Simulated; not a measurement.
# CdLi2Pb, BLYP: a self-consistent calculation at fixed positions

Program: an electronic-structure code (development build), plane waves with its own PAW datasets. The cell is a known structure type with other elements put in, at an estimated volume. It was generated, and needn't be a real material.

## Input

Lengths are in Å, energies in eV and positions fractional. Keys for the starting density, mixing and convergence are left out.

```yaml
crystal:
  lattice:
    - [0.0, 3.385153, 3.385153]
    - [3.385153, 0.0, 3.385153]
    - [3.385153, 3.385153, 0.0]
  atoms:
    - { symbol: Cd, position: [0.75, 0.75, 0.75] }
    - { symbol: Li, position: [0.25, 0.25, 0.25] }
    - { symbol: Pb, position: [0.0, 0.0, 0.0] }
    - { symbol: Li, position: [0.5, 0.5, 0.5] }
kpoints:
  mp_grid: { grid: [5, 5, 5], shift: [0.0, 0.0, 0.0] }
magnetization:
  spin_polarized: false
scf:
  occupations: { method: fermi_dirac, width: 0.1407 }
  lower_state_search: "off"
hamiltonian:
  pseudopotentials: { kind: paw }
  xc: blyp
basis:
  ecutwfc: 420
```

## Result

- Free energy: -20615.4046 eV per cell, -5153.8511 eV per atom (its zero depends on the PAW datasets)
- Energy extrapolated to zero smearing: -20615.3687 eV per cell
- Valence electrons: 40
- k-points at the start of the run: 10
- Spin: not polarised

Electrons near each atom are the smooth valence density's integral over a sphere (radii in Å: Cd 1.40, Li 1.40, Pb 1.40). The spheres may overlap, only waves up to 11 Å⁻¹ are summed, and the values aren't ionic charges.

| Atom | Electrons |
|---|---|
| Cd 1 | 18.85 |
| Li 2 | 2.62 |
| Pb 3 | 12.23 |
| Li 4 | 2.55 |

Long-wave Fourier components of the smooth valence density, as its integral over the cell times exp(-iG·r), in electrons:

| h k l | d, Å | Re | Im |
|---|---|---|---|
| 0 1 0 | 3.909 | 7.42 | 13.5 |
| 1 0 0 | 3.909 | 7.42 | 13.5 |
| 0 0 1 | 3.909 | 7.42 | 13.5 |
| 1 1 1 | 3.909 | 7.42 | -13.5 |
| 1 1 0 | 3.385 | -6.06 | 0.00 |
| 0 1 1 | 3.385 | -6.06 | 0.00 |
| 1 0 1 | 3.385 | -6.06 | 0.00 |
| 1 -1 0 | 2.394 | 20.0 | 0.00 |
| 0 1 -1 | 2.394 | 20.0 | 0.00 |
| 1 0 -1 | 2.394 | 20.0 | 0.00 |
| 1 2 1 | 2.394 | 20.0 | 0.00 |
| 2 1 1 | 2.394 | 20.0 | 0.00 |
| 1 1 2 | 2.394 | 20.0 | 0.00 |
| 0 2 1 | 2.041 | 2.83 | -7.92 |

This state isn't known to be the ground state.
